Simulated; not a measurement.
# CH4, a composed functional: a self-consistent calculation at fixed positions

Program: an electronic-structure code (development build), plane waves with its own PAW datasets. The system is an isolated atom, molecule or cluster in a periodic box.

## Input

Lengths are in Å, energies in eV and positions fractional. Keys for the starting density, mixing and convergence are left out.

```yaml
crystal:
  lattice:
    - [13.577494, 0.0, 0.0]
    - [0.0, 13.779375, 0.0]
    - [0.0, 0.0, 13.482439]
  atoms:
    - { symbol: C, position: [0.506484653, 0.505019114, 0.48948305] }
    - { symbol: H, position: [0.53643288, 0.433726641, 0.46566038] }
    - { symbol: H, position: [0.559824381, 0.566273359, 0.484105461] }
    - { symbol: H, position: [0.440175619, 0.52611878, 0.443278996] }
    - { symbol: H, position: [0.477171111, 0.496345421, 0.556721004] }
kpoints:
  mp_grid: { grid: [1, 1, 1], shift: [0.0, 0.0, 0.0] }
magnetization:
  spin_polarized: false
scf:
  occupations: { method: fermi_dirac }
  lower_state_search: "off"
hamiltonian:
  pseudopotentials: { kind: paw }
  xc: { exchange: rpbe, correlation: lyp }
basis:
  ecutwfc: 420
```

## Result

- Free energy: -317.2656 eV per cell, -63.4531 eV per atom (its zero depends on the PAW datasets)
- Energy extrapolated to zero smearing: -317.2656 eV per cell
- Valence electrons: 8
- k-points at the start of the run: 1
- Spin: not polarised

Electrons near each atom are the smooth valence density's integral over a sphere (radii in Å: C 1.06, H 0.66). The spheres may overlap, only waves up to 11 Å⁻¹ are summed, and the values aren't ionic charges.

| Atom | Electrons |
|---|---|
| C 1 | 4.60 |
| H 2 | 0.85 |
| H 3 | 0.85 |
| H 4 | 0.83 |
| H 5 | 1.01 |

Long-wave Fourier components of the smooth valence density, as its integral over the cell times exp(-iG·r), in electrons:

| h k l | d, Å | Re | Im |
|---|---|---|---|
| 0 1 0 | 13.779 | -7.64 | 0.26 |
| 1 0 0 | 13.578 | -7.64 | 0.25 |
| 0 0 1 | 13.482 | -7.64 | -0.57 |
| 1 1 0 | 9.671 | 7.29 | -0.43 |
| 1 -1 0 | 9.671 | 7.30 | 0.03 |
| 0 1 1 | 9.637 | 7.32 | 0.28 |
| 0 1 -1 | 9.637 | 7.28 | -0.78 |
| 1 0 1 | 9.567 | 7.32 | 0.27 |
| 1 0 -1 | 9.567 | 7.29 | -0.79 |
| 1 1 1 | 7.859 | -7.00 | -0.07 |
| 1 1 -1 | 7.859 | -6.94 | 0.95 |
| 1 -1 1 | 7.859 | -6.98 | -0.47 |
| 1 -1 -1 | 7.859 | -7.00 | 0.46 |
| 0 2 0 | 6.890 | 6.66 | -0.48 |

This state isn't known to be the ground state.
